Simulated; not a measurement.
# MnKCsRbF6, a composed functional: a self-consistent calculation at fixed positions

Program: an electronic-structure code (development build), plane waves with its own PAW datasets. The cell is a crystal's, with a point defect. It was generated, and needn't be a real material.

## Input

Lengths are in Å, energies in eV and positions fractional. Keys for the starting density, mixing and convergence are left out.

```yaml
crystal:
  lattice:
    - [-0.060509, 4.553038, 4.413196]
    - [4.466964, -0.106371, 4.459058]
    - [4.433041, 4.564977, -0.072448]
  atoms:
    - { symbol: Mn, position: [0.005142, 0.975305, 0.014909] }
    - { symbol: K, position: [0.464377, 0.515714, 0.509928] }
    - { symbol: Cs, position: [0.265296, 0.245166, 0.230179] }
    - { symbol: Rb, position: [0.745177, 0.718107, 0.769077] }
    - { symbol: F, position: [0.209065, 0.199661, 0.756348] }
    - { symbol: F, position: [0.788693, 0.815766, 0.202424] }
    - { symbol: F, position: [0.775275, 0.193531, 0.214005] }
    - { symbol: F, position: [0.17441, 0.720607, 0.808143] }
    - { symbol: F, position: [0.215903, 0.785218, 0.198274] }
    - { symbol: F, position: [0.796098, 0.166574, 0.800576] }
kpoints:
  mp_grid: { grid: [4, 4, 4], shift: [0.0, 0.0, 0.5] }
magnetization:
  spin_polarized: false
scf:
  occupations: { method: fermi_dirac }
  lower_state_search: "off"
hamiltonian:
  pseudopotentials: { kind: paw }
  xc:
    exchange: { pbe: { weight: 1.0, kappa: 0.902, mu: 0.123 } }
    correlation: pbesol
basis:
  ecutwfc: 420
```

## Result

- Free energy: -18999.5657 eV per cell, -1899.9566 eV per atom (its zero depends on the PAW datasets)
- Energy extrapolated to zero smearing: -18999.3787 eV per cell
- Valence electrons: 84
- k-points at the start of the run: 32
- Spin: not polarised

Electrons near each atom are the smooth valence density's integral over a sphere (radii in Å: Mn 1.40, K 1.40, Cs 1.40, Rb 1.40, F 0.96). The spheres may overlap, only waves up to 11 Å⁻¹ are summed, and the values aren't ionic charges.

| Atom | Electrons |
|---|---|
| Mn 1 | 16.06 |
| K 2 | 7.91 |
| Cs 3 | 6.69 |
| Rb 4 | 7.43 |
| F 5 | 6.69 |
| F 6 | 6.78 |
| F 7 | 6.69 |
| F 8 | 6.68 |
| F 9 | 6.72 |
| F 10 | 6.68 |

Long-wave Fourier components of the smooth valence density, as its integral over the cell times exp(-iG·r), in electrons:

| h k l | d, Å | Re | Im |
|---|---|---|---|
| 0 1 0 | 5.289 | 15.0 | 3.85 |
| 0 0 1 | 5.239 | 17.4 | 0.01 |
| 1 0 0 | 5.220 | 15.7 | -0.85 |
| 1 1 1 | 5.128 | 15.1 | 0.45 |
| 1 0 1 | 4.610 | 22.0 | 3.20 |
| 0 1 1 | 4.479 | 20.9 | -0.97 |
| 1 1 0 | 4.471 | 21.1 | 8.34 |
| 0 1 -1 | 3.252 | 15.7 | 7.73 |
| 1 -1 0 | 3.247 | 15.3 | 2.08 |
| 1 1 2 | 3.180 | 14.3 | -1.97 |
| 1 0 -1 | 3.175 | 15.3 | 0.77 |
| 2 1 1 | 3.168 | 14.1 | 5.77 |
| 1 2 1 | 3.155 | 17.0 | -0.57 |
| 1 -1 1 | 2.800 | 1.44 | -0.97 |

This state isn't known to be the ground state.
